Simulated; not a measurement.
# Ru2Zr2CdTiO3, PBE: a self-consistent calculation at fixed positions

Program: an electronic-structure code (development build), plane waves with its own PAW datasets. The cell is a stack of two films. It was generated, and needn't be a real material.

## Input

Lengths are in Å, energies in eV and positions fractional. Keys for the starting density, mixing and convergence are left out.

```yaml
crystal:
  lattice:
    - [3.478136, -0.000499, 0.001192]
    - [0.000499, -3.480547, -0.002327]
    - [0.003646, 0.00712, 10.642814]
  atoms:
    - { symbol: Ru, position: [0.119656, 0.996679, 0.067684] }
    - { symbol: Ru, position: [0.121914, 0.953337, 0.30892] }
    - { symbol: Zr, position: [0.656267, 0.432974, 0.179173] }
    - { symbol: Zr, position: [0.645289, 0.500615, 0.443447] }
    - { symbol: Cd, position: [0.722592, 0.03999, 0.83332] }
    - { symbol: Ti, position: [0.212194, 0.470137, 0.640259] }
    - { symbol: O, position: [0.765178, 0.496373, 0.86422] }
    - { symbol: O, position: [0.177598, 0.061309, 0.849647] }
    - { symbol: O, position: [0.700479, 0.985419, 0.62728] }
kpoints:
  mp_grid: { grid: [5, 5, 2], shift: [0.5, 0.5, 0.0] }
magnetization:
  spin_polarized: false
scf:
  occupations: { method: gaussian, width: 0.0278 }
  lower_state_search: "off"
hamiltonian:
  pseudopotentials: { kind: paw }
  xc: pbe
basis:
  ecutwfc: 420
```

## Result

- Free energy: -32568.8248 eV per cell, -3618.7583 eV per atom (its zero depends on the PAW datasets)
- Energy extrapolated to zero smearing: -32568.8234 eV per cell
- Valence electrons: 106
- k-points at the start of the run: 26
- Spin: not polarised

Electrons near each atom are the smooth valence density's integral over a sphere (radii in Å: Ru 1.40, Zr 1.40, Cd 1.40, Ti 1.40, O 0.95). The spheres may overlap, only waves up to 11 Å⁻¹ are summed, and the values aren't ionic charges.

| Atom | Electrons |
|---|---|
| Ru 1 | 15.20 |
| Ru 2 | 15.31 |
| Zr 3 | 10.35 |
| Zr 4 | 10.25 |
| Cd 5 | 21.61 |
| Ti 6 | 10.67 |
| O 7 | 6.00 |
| O 8 | 6.11 |
| O 9 | 5.58 |

Long-wave Fourier components of the smooth valence density, as its integral over the cell times exp(-iG·r), in electrons:

| h k l | d, Å | Re | Im |
|---|---|---|---|
| 0 0 1 | 10.643 | 8.31 | 4.15 |
| 0 0 2 | 5.321 | -13.0 | 8.29 |
| 0 0 3 | 3.548 | -10.2 | 1.16 |
| 0 1 0 | 3.481 | 18.5 | -6.06 |
| 1 0 0 | 3.478 | 8.30 | 7.76 |
| 0 1 -1 | 3.309 | 11.6 | -7.56 |
| 0 1 1 | 3.307 | 23.3 | -1.09 |
| 1 0 1 | 3.307 | -6.02 | -2.40 |
| 1 0 -1 | 3.305 | 19.1 | 8.24 |
| 0 1 -2 | 2.915 | -7.47 | -10.1 |
| 1 0 2 | 2.912 | -15.0 | -4.17 |
| 0 1 2 | 2.911 | -7.52 | 14.1 |
| 1 0 -2 | 2.910 | 13.1 | -3.25 |
| 0 0 4 | 2.661 | -24.4 | -18.6 |

This state isn't known to be the ground state.
